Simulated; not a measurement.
# Tm2O2Cl2, a composed functional: a self-consistent calculation at fixed positions

Program: an electronic-structure code (development build), plane waves with its own PAW datasets. The cell is a known structure type with other elements put in, at an estimated volume. It was generated, and needn't be a real material.

## Input

Lengths are in Å, energies in eV and positions fractional. Keys for the starting density, mixing and convergence are left out.

```yaml
crystal:
  lattice:
    - [3.905278, 0.0, 0.0]
    - [0.0, 3.905278, 0.0]
    - [0.0, 0.0, 6.591505]
  atoms:
    - { symbol: Tm, position: [0.0, 0.5, 0.17] }
    - { symbol: Tm, position: [0.5, 0.0, 0.83] }
    - { symbol: O, position: [0.0, 0.0, 0.0] }
    - { symbol: O, position: [0.5, 0.5, 0.0] }
    - { symbol: Cl, position: [0.0, 0.5, 0.63] }
    - { symbol: Cl, position: [0.5, 0.0, 0.37] }
kpoints:
  mp_grid: { grid: [5, 5, 3], shift: [0.0, 0.0, 0.0] }
magnetization:
  spin_polarized: false
scf:
  occupations: { method: gaussian, width: 0.0243 }
  lower_state_search: "off"
hamiltonian:
  pseudopotentials: { kind: paw }
  xc:
    exchange: { pbe: { weight: 1.0, kappa: 0.613, mu: 0.2723 } }
    correlation: lyp
basis:
  ecutwfc: 420
```

## Result

- Free energy: -29246.7833 eV per cell, -4874.4639 eV per atom (its zero depends on the PAW datasets)
- Energy extrapolated to zero smearing: -29246.7786 eV per cell
- Valence electrons: 72
- k-points at the start of the run: 12
- Spin: not polarised

Electrons near each atom are the smooth valence density's integral over a sphere (radii in Å: Tm 1.40, O 0.95, Cl 1.28). The spheres may overlap, only waves up to 11 Å⁻¹ are summed, and the values aren't ionic charges.

| Atom | Electrons |
|---|---|
| Tm 1 | 20.91 |
| Tm 2 | 20.91 |
| O 3 | 5.71 |
| O 4 | 5.71 |
| Cl 5 | 6.27 |
| Cl 6 | 6.27 |

Long-wave Fourier components of the smooth valence density, as its integral over the cell times exp(-iG·r), in electrons:

| h k l | d, Å | Re | Im |
|---|---|---|---|
| 0 0 1 | 6.591 | 23.1 | 0.00 |
| 0 1 1 | 3.360 | 0.00 | 23.2 |
| 0 1 -1 | 3.360 | 0.00 | -23.2 |
| 1 0 1 | 3.360 | 0.00 | -23.2 |
| 1 0 -1 | 3.360 | 0.00 | 23.2 |
| 0 0 2 | 3.296 | -8.54 | 0.00 |
| 1 1 0 | 2.761 | -27.5 | 0.00 |
| 1 -1 0 | 2.761 | -27.5 | 0.00 |
| 1 1 1 | 2.547 | -1.87 | 0.00 |
| 1 1 -1 | 2.547 | -1.87 | 0.00 |
| 1 -1 1 | 2.547 | -1.87 | 0.00 |
| 1 -1 -1 | 2.547 | -1.87 | 0.00 |
| 0 1 2 | 2.519 | 0.00 | 29.0 |
| 0 1 -2 | 2.519 | 0.00 | -29.0 |

This state isn't known to be the ground state.
